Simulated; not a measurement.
# NaCr2As2, r2SCAN: a self-consistent calculation at fixed positions

Program: an electronic-structure code (development build), plane waves with its own PAW datasets. The cell is disordered. It was generated, and needn't be a real material.

## Input

Lengths are in Å, energies in eV and positions fractional. Keys for the starting density, mixing and convergence are left out.

```yaml
crystal:
  lattice:
    - [5.153798, 0.174295, 0.506791]
    - [-0.034687, 3.814976, 0.330454]
    - [-0.796562, 0.304526, 4.961528]
  atoms:
    - { symbol: Na, position: [0.032455, 0.494172, 0.666564] }
    - { symbol: Cr, position: [0.772687, 0.315506, 0.198522] }
    - { symbol: Cr, position: [0.483962, 0.762954, 0.410808] }
    - { symbol: As, position: [0.100326, 0.870246, 0.074507] }
    - { symbol: As, position: [0.672364, 0.991347, 0.812413] }
kpoints:
  mp_grid: { grid: [4, 5, 4], shift: [0.5, 0.0, 0.0] }
magnetization:
  spin_polarized: false
scf:
  occupations: { method: fermi_dirac, width: 0.1007 }
  lower_state_search: "off"
hamiltonian:
  pseudopotentials: { kind: paw }
  xc: r2scan
basis:
  ecutwfc: 500
```

## Result

- Free energy: -17978.3273 eV per cell, -3595.6655 eV per atom (its zero depends on the PAW datasets)
- Energy extrapolated to zero smearing: -17978.2115 eV per cell
- Valence electrons: 67
- k-points at the start of the run: 40
- Spin: not polarised

Electrons near each atom are the smooth valence density's integral over a sphere (radii in Å: Na 1.40, Cr 1.40, As 1.40). The spheres may overlap, only waves up to 11 Å⁻¹ are summed, and the values aren't ionic charges.

| Atom | Electrons |
|---|---|
| Na 1 | 8.49 |
| Cr 2 | 13.15 |
| Cr 3 | 13.09 |
| As 4 | 14.16 |
| As 5 | 14.09 |

Long-wave Fourier components of the smooth valence density, as its integral over the cell times exp(-iG·r), in electrons:

| h k l | d, Å | Re | Im |
|---|---|---|---|
| 1 0 0 | 5.168 | 1.85 | 12.9 |
| 0 0 1 | 4.969 | 6.08 | -4.86 |
| 0 1 0 | 3.785 | 8.68 | 9.52 |
| 1 0 -1 | 3.703 | 13.7 | 1.44 |
| 1 0 1 | 3.472 | 9.96 | 3.84 |
| 0 1 1 | 3.254 | 11.7 | -0.15 |
| 1 1 0 | 3.117 | 6.44 | -2.75 |
| 1 -1 0 | 2.994 | -20.0 | 7.33 |
| 0 1 -1 | 2.815 | 11.2 | -6.93 |
| 1 -1 -1 | 2.761 | 12.3 | -13.1 |
| 1 1 1 | 2.746 | -4.65 | -11.2 |
| 2 0 0 | 2.584 | 3.58 | -14.7 |
| 1 1 -1 | 2.546 | 27.0 | 29.7 |
| 0 0 2 | 2.485 | -7.06 | -3.63 |

This state isn't known to be the ground state.
